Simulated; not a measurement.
# Br4Se4, r2SCAN: a self-consistent calculation at fixed positions

Program: an electronic-structure code (development build), plane waves with its own PAW datasets. The cell is a slab in vacuum. It was generated, and needn't be a real material.

## Input

Lengths are in Å, energies in eV and positions fractional. Keys for the starting density, mixing and convergence are left out.

```yaml
crystal:
  lattice:
    - [4.244118, 0.0, 0.0]
    - [0.667882, 13.914697, 0.0]
    - [0.0, 0.0, 20.09003219]
  atoms:
    - { symbol: Br, position: [0.88911, 0.831072, 0.52241193] }
    - { symbol: Br, position: [0.770293, 0.165577, 0.55676636] }
    - { symbol: Br, position: [0.559641, 0.66124, 0.42531073] }
    - { symbol: Br, position: [0.357644, 0.331052, 0.44495498] }
    - { symbol: Se, position: [0.25734, 0.944583, 0.57690461] }
    - { symbol: Se, position: [0.099943, 0.050262, 0.42309539] }
    - { symbol: Se, position: [0.852076, 0.559638, 0.47958963] }
    - { symbol: Se, position: [0.498295, 0.442987, 0.52268619] }
kpoints:
  mp_grid: { grid: [4, 2, 1], shift: [0.5, 0.5, 0.0] }
magnetization:
  spin_polarized: false
scf:
  occupations: { method: cold, width: 0.023 }
  lower_state_search: "off"
hamiltonian:
  pseudopotentials: { kind: paw }
  xc: r2scan
efield:
  axis: 3
  dipole_correction: true
  amplitude: 0.017
basis:
  ecutwfc: 500
```

## Result

- Free energy: -33078.6725 eV per cell, -4134.8341 eV per atom (its zero depends on the PAW datasets)
- Energy extrapolated to zero smearing: -33078.6715 eV per cell
- Valence electrons: 92
- k-points at the start of the run: 4
- Spin: not polarised

Electrons near each atom are the smooth valence density's integral over a sphere (radii in Å: Br 1.40, Se 1.40). The spheres may overlap, only waves up to 11 Å⁻¹ are summed, and the values aren't ionic charges.

| Atom | Electrons |
|---|---|
| Br 1 | 5.89 |
| Br 2 | 5.81 |
| Br 3 | 6.24 |
| Br 4 | 6.04 |
| Se 5 | 14.51 |
| Se 6 | 14.42 |
| Se 7 | 15.11 |
| Se 8 | 14.92 |

Long-wave Fourier components of the smooth valence density, as its integral over the cell times exp(-iG·r), in electrons:

| h k l | d, Å | Re | Im |
|---|---|---|---|
| 0 0 1 | 20.090 | -85.2 | -1.84 |
| 0 1 0 | 13.915 | 0.26 | 0.48 |
| 0 1 1 | 11.439 | 1.05 | 3.52 |
| 0 1 -1 | 11.439 | 3.90 | -4.48 |
| 0 0 2 | 10.045 | 66.8 | 2.89 |
| 0 1 2 | 8.145 | -7.37 | -6.40 |
| 0 1 -2 | 8.145 | -12.1 | 7.42 |
| 0 2 0 | 6.957 | 33.0 | -0.12 |
| 0 0 3 | 6.697 | -42.3 | -2.72 |
| 0 2 1 | 6.574 | -41.1 | 0.26 |
| 0 2 -1 | 6.574 | -20.3 | -0.91 |
| 0 1 3 | 6.034 | 16.6 | 7.39 |
| 0 1 -3 | 6.034 | 21.6 | -8.77 |
| 0 2 2 | 5.719 | 42.7 | 0.52 |

This state isn't known to be the ground state.
